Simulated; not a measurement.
# Zr2KS6, a composed functional: a self-consistent calculation at fixed positions

Program: an electronic-structure code (development build), plane waves with its own PAW datasets. The cell is a known structure type with other elements put in, at an estimated volume. It was generated, and needn't be a real material.

## Input

Lengths are in Å, energies in eV and positions fractional. Keys for the starting density, mixing and convergence are left out.

```yaml
crystal:
  lattice:
    - [0.0, 5.275843, 0.0]
    - [3.8527, 0.0, 0.0]
    - [1.92635, 2.637922, -10.291492]
  atoms:
    - { symbol: Zr, position: [0.32122, 0.82122, 0.35756] }
    - { symbol: Zr, position: [0.67878, 0.17878, 0.64244] }
    - { symbol: K, position: [0.0, 0.0, 0.0] }
    - { symbol: S, position: [0.22643, 0.22643, 0.54714] }
    - { symbol: S, position: [0.77357, 0.77357, 0.45286] }
    - { symbol: S, position: [0.63881, 0.39568, 0.20864] }
    - { symbol: S, position: [0.15255, 0.39568, 0.20864] }
    - { symbol: S, position: [0.36119, 0.60432, 0.79136] }
    - { symbol: S, position: [0.84745, 0.60432, 0.79136] }
kpoints:
  mp_grid: { grid: [4, 5, 2], shift: [0.0, 0.5, 0.5] }
magnetization:
  spin_polarized: false
scf:
  occupations: { method: cold, width: 0.0453 }
  lower_state_search: "off"
hamiltonian:
  pseudopotentials: { kind: paw }
  xc: { exchange: { rpw86: 0.74, pbe: 0.26 }, correlation: vwn5 }
basis:
  ecutwfc: 420
```

## Result

- Free energy: -15676.9014 eV per cell, -1741.8779 eV per atom (its zero depends on the PAW datasets)
- Energy extrapolated to zero smearing: -15676.9014 eV per cell
- Valence electrons: 69
- k-points at the start of the run: 20
- Spin: not polarised

Electrons near each atom are the smooth valence density's integral over a sphere (radii in Å: Zr 1.40, K 1.40, S 1.32). The spheres may overlap, only waves up to 11 Å⁻¹ are summed, and the values aren't ionic charges.

| Atom | Electrons |
|---|---|
| Zr 1 | 9.74 |
| Zr 2 | 9.74 |
| K 3 | 7.86 |
| S 4 | 5.40 |
| S 5 | 5.40 |
| S 6 | 5.26 |
| S 7 | 5.26 |
| S 8 | 5.26 |
| S 9 | 5.26 |

Long-wave Fourier components of the smooth valence density, as its integral over the cell times exp(-iG·r), in electrons:

| h k l | d, Å | Re | Im |
|---|---|---|---|
| 0 0 1 | 10.291 | -10.4 | 0.00 |
| 0 0 2 | 5.146 | -5.00 | 0.00 |
| 1 0 0 | 5.111 | 0.05 | 0.00 |
| 1 0 1 | 5.111 | 0.05 | 0.00 |
| 1 0 2 | 4.182 | 18.5 | 0.00 |
| 1 0 -1 | 4.182 | 18.5 | 0.00 |
| 0 1 0 | 3.787 | 1.90 | 0.00 |
| 0 1 1 | 3.787 | 1.90 | 0.00 |
| 0 0 3 | 3.430 | 4.51 | 0.00 |
| 0 1 2 | 3.359 | -5.18 | 0.00 |
| 0 1 -1 | 3.359 | -5.18 | 0.00 |
| 1 0 3 | 3.245 | 0.05 | 0.00 |
| 1 0 -2 | 3.245 | 0.05 | 0.00 |
| 1 1 1 | 3.111 | -0.56 | 0.00 |

This state isn't known to be the ground state.
